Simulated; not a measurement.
# Li4Ir4B4, LDA: a self-consistent calculation at fixed positions

Program: an electronic-structure code (development build), plane waves with its own PAW datasets. The cell is strained, with displaced atoms. It was generated, and needn't be a real material.

## Input

Lengths are in Å, energies in eV and positions fractional. Keys for the starting density, mixing and convergence are left out.

```yaml
crystal:
  lattice:
    - [-0.04797, 4.413505, 2.918249]
    - [0.009699, -4.411974, 2.915958]
    - [5.126714, -0.033733, -2.949849]
  atoms:
    - { symbol: Li, position: [0.529161, 0.523742, 0.014069] }
    - { symbol: Li, position: [0.00609, 0.491079, 0.497244] }
    - { symbol: Li, position: [0.023659, 0.522264, 0.997991] }
    - { symbol: Li, position: [0.042106, 0.02994, 0.536349] }
    - { symbol: Ir, position: [0.484488, 0.239714, 0.514389] }
    - { symbol: Ir, position: [0.247475, 0.967345, 0.971856] }
    - { symbol: Ir, position: [0.48574, 0.744959, 0.506007] }
    - { symbol: Ir, position: [0.788057, 0.036084, 0.009421] }
    - { symbol: B, position: [0.173878, 0.310358, 0.231242] }
    - { symbol: B, position: [0.531732, 0.972763, 0.265184] }
    - { symbol: B, position: [0.793412, 0.696891, 0.763622] }
    - { symbol: B, position: [0.468969, 0.069008, 0.763207] }
kpoints:
  mp_grid: { grid: [4, 4, 4], shift: [0.5, 0.5, 0.0] }
magnetization:
  spin_polarized: false
scf:
  occupations: { method: fermi_dirac }
  lower_state_search: "off"
hamiltonian:
  pseudopotentials: { kind: paw }
  xc: lda
basis:
  ecutwfc: 420
```

## Result

- Free energy: -48062.2969 eV per cell, -4005.1914 eV per atom (its zero depends on the PAW datasets)
- Energy extrapolated to zero smearing: -48062.2802 eV per cell
- Valence electrons: 92
- k-points at the start of the run: 32
- Spin: not polarised

Electrons near each atom are the smooth valence density's integral over a sphere (radii in Å: Li 1.40, Ir 1.40, B 1.15). The spheres may overlap, only waves up to 11 Å⁻¹ are summed, and the values aren't ionic charges.

| Atom | Electrons |
|---|---|
| Li 1 | 3.09 |
| Li 2 | 3.32 |
| Li 3 | 3.63 |
| Li 4 | 3.40 |
| Ir 5 | 16.85 |
| Ir 6 | 16.80 |
| Ir 7 | 16.77 |
| Ir 8 | 16.97 |
| B 9 | 3.83 |
| B 10 | 3.66 |
| B 11 | 3.65 |
| B 12 | 3.96 |

Long-wave Fourier components of the smooth valence density, as its integral over the cell times exp(-iG·r), in electrons:

| h k l | d, Å | Re | Im |
|---|---|---|---|
| 0 0 1 | 5.107 | 0.29 | 3.78 |
| 1 0 -1 | 4.425 | 24.9 | 4.45 |
| 1 -1 0 | 4.412 | -3.28 | 0.09 |
| 0 1 -1 | 4.399 | 22.8 | -1.57 |
| 0 1 0 | 4.386 | 23.9 | -0.62 |
| 1 0 0 | 4.364 | -20.7 | -3.29 |
| 1 -1 -1 | 3.361 | -8.51 | -0.18 |
| 1 -1 1 | 3.318 | 5.75 | 0.54 |
| 1 1 -1 | 2.917 | 5.37 | -0.08 |
| 1 0 -2 | 2.814 | -14.5 | -3.32 |
| 0 1 -2 | 2.794 | 14.9 | -1.60 |
| 0 1 1 | 2.785 | 12.4 | 2.23 |
| 1 0 1 | 2.767 | 17.7 | 1.08 |
| 2 -1 -1 | 2.555 | -16.9 | 5.58 |

This state isn't known to be the ground state.
